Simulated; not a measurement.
# K2ScF6Li, r2SCAN: a self-consistent calculation at fixed positions

Program: an electronic-structure code (development build), plane waves with its own PAW datasets. The cell is a known structure type with other elements put in, at an estimated volume. It was generated, and needn't be a real material.

## Input

Lengths are in Å, energies in eV and positions fractional. Keys for the starting density, mixing and convergence are left out.

```yaml
crystal:
  lattice:
    - [0.0, 4.197321, 4.197321]
    - [4.197321, 0.0, 4.197321]
    - [4.197321, 4.197321, 0.0]
  atoms:
    - { symbol: K, position: [0.25, 0.25, 0.25] }
    - { symbol: K, position: [0.75, 0.75, 0.75] }
    - { symbol: Sc, position: [0.0, 0.0, 0.0] }
    - { symbol: F, position: [0.7658, 0.2342, 0.2342] }
    - { symbol: F, position: [0.2342, 0.7658, 0.2342] }
    - { symbol: F, position: [0.2342, 0.7658, 0.7658] }
    - { symbol: F, position: [0.7658, 0.2342, 0.7658] }
    - { symbol: F, position: [0.2342, 0.2342, 0.7658] }
    - { symbol: F, position: [0.7658, 0.7658, 0.2342] }
    - { symbol: Li, position: [0.5, 0.5, 0.5] }
kpoints:
  mp_grid: { grid: [4, 4, 4], shift: [0.0, 0.0, 0.0] }
magnetization:
  spin_polarized: false
scf:
  occupations: { method: fermi_dirac }
  lower_state_search: "off"
hamiltonian:
  pseudopotentials: { kind: paw }
  xc: r2scan
basis:
  ecutwfc: 500
```

## Result

- Free energy: -10307.5219 eV per cell, -1030.7522 eV per atom (its zero depends on the PAW datasets)
- Energy extrapolated to zero smearing: -10307.5219 eV per cell
- Valence electrons: 74
- k-points at the start of the run: 8
- Spin: not polarised

Electrons near each atom are the smooth valence density's integral over a sphere (radii in Å: K 1.40, Sc 1.40, F 0.96, Li 1.40). The spheres may overlap, only waves up to 11 Å⁻¹ are summed, and the values aren't ionic charges.

| Atom | Electrons |
|---|---|
| K 1 | 7.80 |
| K 2 | 7.80 |
| Sc 3 | 10.57 |
| F 4 | 6.76 |
| F 5 | 6.76 |
| F 6 | 6.76 |
| F 7 | 6.76 |
| F 8 | 6.76 |
| F 9 | 6.76 |
| Li 10 | 2.61 |

Long-wave Fourier components of the smooth valence density, as its integral over the cell times exp(-iG·r), in electrons:

| h k l | d, Å | Re | Im |
|---|---|---|---|
| 0 0 1 | 4.847 | 9.97 | 0.00 |
| 0 1 0 | 4.847 | 9.97 | 0.00 |
| 1 0 0 | 4.847 | 9.97 | 0.00 |
| 1 1 1 | 4.847 | 9.97 | 0.00 |
| 0 1 1 | 4.197 | 9.99 | 0.00 |
| 1 0 1 | 4.197 | 9.99 | 0.00 |
| 1 1 0 | 4.197 | 9.99 | 0.00 |
| 0 1 -1 | 2.968 | 7.38 | 0.00 |
| 1 0 -1 | 2.968 | 7.38 | 0.00 |
| 1 1 2 | 2.968 | 7.38 | 0.00 |
| 1 -1 0 | 2.968 | 7.38 | 0.00 |
| 1 2 1 | 2.968 | 7.38 | 0.00 |
| 2 1 1 | 2.968 | 7.38 | 0.00 |
| 0 1 2 | 2.531 | 2.76 | 0.00 |

This state isn't known to be the ground state.
